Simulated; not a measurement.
# MgCuLiSn, PBE: a self-consistent calculation at fixed positions

Program: an electronic-structure code (development build), plane waves with its own PAW datasets. The cell is a known structure type with other elements put in, then strained and with its atoms displaced. It was generated, and needn't be a real material.

## Input

Lengths are in Å, energies in eV and positions fractional. Keys for the starting density, mixing and convergence are left out.

```yaml
crystal:
  lattice:
    - [0.019935, 3.20837, 3.20714]
    - [3.242371, 0.025996, 3.201079]
    - [3.266238, 3.226176, 0.002129]
  atoms:
    - { symbol: Mg, position: [0.510222, 0.552352, 0.450823] }
    - { symbol: Cu, position: [0.248808, 0.266494, 0.219077] }
    - { symbol: Li, position: [0.713156, 0.739249, 0.748087] }
    - { symbol: Sn, position: [0.06088, 0.987907, 0.979297] }
kpoints:
  mp_grid: { grid: [5, 5, 5], shift: [0.0, 0.0, 0.5] }
magnetization:
  spin_polarized: false
scf:
  occupations: { method: fermi_dirac, width: 0.0101 }
  lower_state_search: "off"
hamiltonian:
  pseudopotentials: { kind: paw }
  xc: pbe
basis:
  ecutwfc: 420
```

## Result

- Free energy: -14778.4066 eV per cell, -3694.6017 eV per atom (its zero depends on the PAW datasets)
- Energy extrapolated to zero smearing: -14778.4064 eV per cell
- Valence electrons: 46
- k-points at the start of the run: 63
- Spin: not polarised

Electrons near each atom are the smooth valence density's integral over a sphere (radii in Å: Mg 1.40, Cu 1.40, Li 1.40, Sn 1.40). The spheres may overlap, only waves up to 11 Å⁻¹ are summed, and the values aren't ionic charges.

| Atom | Electrons |
|---|---|
| Mg 1 | 8.99 |
| Cu 2 | 18.49 |
| Li 3 | 2.98 |
| Sn 4 | 12.40 |

Long-wave Fourier components of the smooth valence density, as its integral over the cell times exp(-iG·r), in electrons:

| h k l | d, Å | Re | Im |
|---|---|---|---|
| 1 1 1 | 3.733 | 0.90 | 12.8 |
| 0 0 1 | 3.730 | 5.23 | -14.6 |
| 1 0 0 | 3.703 | 0.82 | -16.9 |
| 0 1 0 | 3.693 | 0.50 | -10.4 |
| 0 1 1 | 3.244 | -1.09 | 0.12 |
| 1 0 1 | 3.204 | -1.14 | -3.87 |
| 1 1 0 | 3.203 | -1.81 | -4.58 |
| 1 1 2 | 2.295 | 25.7 | 5.23 |
| 1 0 -1 | 2.281 | 24.8 | -7.22 |
| 1 2 1 | 2.278 | 25.6 | -2.57 |
| 2 1 1 | 2.268 | 24.9 | -1.99 |
| 1 -1 0 | 2.264 | 25.2 | 0.59 |
| 0 1 -1 | 2.262 | 24.4 | -7.55 |
| 0 1 2 | 1.959 | -3.69 | 9.26 |

This state isn't known to be the ground state.
